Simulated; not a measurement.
# Na2C4Ag2N4, r2SCAN with spin-orbit coupling: a self-consistent calculation at fixed positions

Program: an electronic-structure code (development build), plane waves with its own PAW datasets. The cell is strained, with displaced atoms. It was generated, and needn't be a real material.

## Input

Lengths are in Å, energies in eV and positions fractional. Keys for the starting density, mixing and convergence are left out.

```yaml
crystal:
  lattice:
    - [-0.035176, 3.728041, 0.008119]
    - [3.30452, -1.895177, 0.015872]
    - [0.515519, -0.043819, -17.226585]
  atoms:
    - { symbol: Na, position: [0.949393, 0.988953, 0.249995] }
    - { symbol: Na, position: [0.039604, 0.039912, 0.75619] }
    - { symbol: C, position: [0.782043, 0.354846, 0.888205] }
    - { symbol: C, position: [0.429995, 0.646019, 0.615131] }
    - { symbol: C, position: [0.193042, 0.585323, 0.104446] }
    - { symbol: C, position: [0.604668, 0.375416, 0.390079] }
    - { symbol: Ag, position: [0.505401, 0.512509, 0.506398] }
    - { symbol: Ag, position: [0.007547, 0.461655, 0.991764] }
    - { symbol: "N", position: [0.726444, 0.334981, 0.825065] }
    - { symbol: "N", position: [0.354561, 0.674769, 0.679794] }
    - { symbol: "N", position: [0.33146, 0.675732, 0.170592] }
    - { symbol: "N", position: [0.646754, 0.280595, 0.32728] }
kpoints:
  mp_grid: { grid: [6, 6, 1], shift: [0.5, 0.0, 0.0] }
magnetization:
  noncollinear: true
  spin_orbit: true
scf:
  occupations: { method: fermi_dirac }
hamiltonian:
  pseudopotentials: { kind: paw_fr }
  xc: r2scan
basis:
  ecutwfc: 500
```

## Result

- Free energy: -20714.7809 eV per cell, -1726.2317 eV per atom (its zero depends on the PAW datasets)
- Energy extrapolated to zero smearing: -20714.7809 eV per cell
- Valence electrons: 92
- k-points at the start of the run: 18
- Spin: spinor wavefunctions, with every site's spin moment under 0.01 μB

Electrons near each atom are the smooth valence density's integral over a sphere (radii in Å: Na 1.40, C 1.06, Ag 1.40, N 1.02). The spheres may overlap, only waves up to 11 Å⁻¹ are summed, and the values aren't ionic charges.

| Atom | Electrons |
|---|---|
| Na 1 | 8.27 |
| Na 2 | 8.30 |
| C 3 | 4.94 |
| C 4 | 4.59 |
| C 5 | 4.34 |
| C 6 | 4.47 |
| Ag 7 | 18.15 |
| Ag 8 | 18.34 |
| N 9 | 5.51 |
| N 10 | 5.32 |
| N 11 | 5.17 |
| N 12 | 5.28 |

Long-wave Fourier components of the smooth valence density, as the integral over the cell of the density times exp(-iG·r), in electrons:

| h k l | d, Å | Re | Im |
|---|---|---|---|
| 0 0 1 | 17.229 | 0.66 | 2.11 |
| 0 0 2 | 8.615 | 10.2 | 1.19 |
| 0 0 3 | 5.743 | -0.60 | 3.30 |
| 0 0 4 | 4.307 | 28.7 | -0.55 |
| 0 0 5 | 3.446 | 0.41 | 6.18 |
| 0 1 0 | 3.286 | -25.6 | -4.12 |
| 1 -1 0 | 3.269 | 1.93 | 7.80 |
| 0 1 1 | 3.242 | 1.19 | -6.68 |
| 1 -1 -1 | 3.221 | -29.3 | 3.92 |
| 1 0 0 | 3.216 | 3.66 | 1.40 |
| 0 1 -1 | 3.213 | -1.83 | -2.39 |
| 1 -1 1 | 3.202 | -30.5 | 3.74 |
| 1 0 1 | 3.166 | 33.1 | -0.55 |
| 1 0 -1 | 3.157 | 29.6 | -2.26 |

This state isn't known to be the ground state.
